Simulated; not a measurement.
# Cd2SrSb2, r2SCAN: a self-consistent calculation at fixed positions

Program: an electronic-structure code (development build), plane waves with its own PAW datasets. The cell is a known structure type with other elements put in, at an estimated volume. It was generated, and needn't be a real material.

## Input

Lengths are in Å, energies in eV and positions fractional. Keys for the starting density, mixing and convergence are left out.

```yaml
crystal:
  lattice:
    - [2.34772, 4.066366, 0.0]
    - [-2.34772, 4.066366, 0.0]
    - [0.0, 0.0, 8.051115]
  atoms:
    - { symbol: Cd, position: [0.3333, 0.3334, 0.6311] }
    - { symbol: Cd, position: [0.6667, 0.6666, 0.3689] }
    - { symbol: Sr, position: [0.0, 0.0, 0.0] }
    - { symbol: Sb, position: [0.3333, 0.3334, 0.2688] }
    - { symbol: Sb, position: [0.6667, 0.6666, 0.7312] }
kpoints:
  mp_grid: { grid: [5, 5, 3], shift: [0.0, 0.0, 0.5] }
magnetization:
  spin_polarized: false
scf:
  occupations: { method: fermi_dirac }
  lower_state_search: "off"
hamiltonian:
  pseudopotentials: { kind: paw }
  xc: r2scan
basis:
  ecutwfc: 500
```

## Result

- Free energy: -33092.8415 eV per cell, -6618.5683 eV per atom (its zero depends on the PAW datasets)
- Energy extrapolated to zero smearing: -33092.8384 eV per cell
- Valence electrons: 80
- k-points at the start of the run: 24
- Spin: not polarised

Electrons near each atom are the smooth valence density's integral over a sphere (radii in Å: Cd 1.40, Sr 1.40, Sb 1.40). The spheres may overlap, only waves up to 11 Å⁻¹ are summed, and the values aren't ionic charges.

| Atom | Electrons |
|---|---|
| Cd 1 | 18.74 |
| Cd 2 | 18.74 |
| Sr 3 | 7.96 |
| Sb 4 | 13.26 |
| Sb 5 | 13.26 |

Long-wave Fourier components of the smooth valence density, as its integral over the cell times exp(-iG·r), in electrons:

| h k l | d, Å | Re | Im |
|---|---|---|---|
| 0 0 1 | 8.051 | -20.1 | 0.00 |
| 0 1 0 | 4.066 | -20.8 | 0.00 |
| 1 0 0 | 4.066 | -20.8 | 0.00 |
| 1 1 0 | 4.066 | -20.8 | 0.00 |
| 0 0 2 | 4.026 | -17.7 | 0.00 |
| 0 1 1 | 3.630 | 18.3 | 0.00 |
| 0 1 -1 | 3.630 | 15.6 | 0.00 |
| 1 0 1 | 3.630 | 18.3 | 0.00 |
| 1 0 -1 | 3.630 | 15.6 | 0.00 |
| 1 1 1 | 3.630 | 15.6 | 0.00 |
| 1 1 -1 | 3.630 | 18.3 | 0.00 |
| 0 1 2 | 2.861 | -5.39 | 0.00 |
| 0 1 -2 | 2.861 | 32.7 | 0.00 |
| 1 0 2 | 2.861 | -5.41 | 0.00 |

This state isn't known to be the ground state.
